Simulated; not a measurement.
# Se5Na10, revPBE: a self-consistent calculation at fixed positions

Program: an electronic-structure code (development build), plane waves with its own PAW datasets. The cell is a slab in vacuum. It was generated, and needn't be a real material.

## Input

Lengths are in Å, energies in eV and positions fractional. Keys for the starting density, mixing and convergence are left out.

```yaml
crystal:
  lattice:
    - [4.756977, 0.0, 0.0]
    - [-0.0031, -4.752283, 0.0]
    - [0.0, 0.0, 32.55887139]
  atoms:
    - { symbol: Se, position: [0.092412, 0.936653, 0.26106556] }
    - { symbol: Se, position: [0.655121, 0.34661, 0.37277279] }
    - { symbol: Se, position: [0.149767, 0.917146, 0.47303858] }
    - { symbol: Se, position: [0.617877, 0.409062, 0.57147403] }
    - { symbol: Se, position: [0.080886, 0.840703, 0.6782552] }
    - { symbol: Na, position: [0.658688, 0.922814, 0.32085582] }
    - { symbol: Na, position: [0.215064, 0.426951, 0.42842293] }
    - { symbol: Na, position: [0.629446, 0.814457, 0.51974918] }
    - { symbol: Na, position: [0.236956, 0.294081, 0.64416144] }
    - { symbol: Na, position: [0.655895, 0.833974, 0.72909544] }
    - { symbol: Na, position: [0.102769, 0.383827, 0.32545178] }
    - { symbol: Na, position: [0.631287, 0.901005, 0.43166971] }
    - { symbol: Na, position: [0.179432, 0.415958, 0.52342385] }
    - { symbol: Na, position: [0.678361, 0.870175, 0.6314337] }
    - { symbol: Na, position: [0.099719, 0.404115, 0.73893444] }
kpoints:
  mp_grid: { grid: [4, 4, 1], shift: [0.5, 0.5, 0.0] }
magnetization:
  spin_polarized: false
scf:
  occupations: { method: fermi_dirac }
  lower_state_search: "off"
hamiltonian:
  pseudopotentials: { kind: paw }
  xc: revpbe
efield:
  axis: 3
  dipole_correction: true
  amplitude: 0.139
basis:
  ecutwfc: 420
```

## Result

- Free energy: -42260.4288 eV per cell, -2817.3619 eV per atom (its zero depends on the PAW datasets)
- Energy extrapolated to zero smearing: -42260.2949 eV per cell
- Valence electrons: 170
- k-points at the start of the run: 8
- Spin: not polarised

Electrons near each atom are the smooth valence density's integral over a sphere (radii in Å: Se 1.40, Na 1.40). The spheres may overlap, only waves up to 11 Å⁻¹ are summed, and the values aren't ionic charges.

| Atom | Electrons |
|---|---|
| Se 1 | 14.72 |
| Se 2 | 15.10 |
| Se 3 | 15.15 |
| Se 4 | 15.06 |
| Se 5 | 15.15 |
| Na 6 | 8.32 |
| Na 7 | 8.34 |
| Na 8 | 8.39 |
| Na 9 | 8.35 |
| Na 10 | 8.31 |
| Na 11 | 8.30 |
| Na 12 | 8.36 |
| Na 13 | 8.37 |
| Na 14 | 8.38 |
| Na 15 | 8.23 |

Long-wave Fourier components of the smooth valence density, as its integral over the cell times exp(-iG·r), in electrons:

| h k l | d, Å | Re | Im |
|---|---|---|---|
| 0 0 1 | 32.559 | -105 | 1.38 |
| 0 0 2 | 16.279 | -3.60 | 0.40 |
| 0 0 3 | 10.853 | 29.3 | -5.18 |
| 0 0 4 | 8.140 | 10.7 | 7.91 |
| 0 0 5 | 6.512 | -24.2 | -4.22 |
| 0 0 6 | 5.426 | 1.71 | -1.88 |
| 1 0 0 | 4.757 | 9.26 | -4.83 |
| 0 1 0 | 4.752 | 10.0 | 8.13 |
| 1 0 1 | 4.707 | 7.74 | -1.29 |
| 1 0 -1 | 4.707 | 5.62 | 1.13 |
| 0 1 1 | 4.702 | -9.21 | -9.51 |
| 0 1 -1 | 4.702 | 12.1 | 7.99 |
| 0 0 7 | 4.651 | 4.77 | 3.17 |
| 1 0 2 | 4.566 | -28.4 | -0.08 |

This state isn't known to be the ground state.
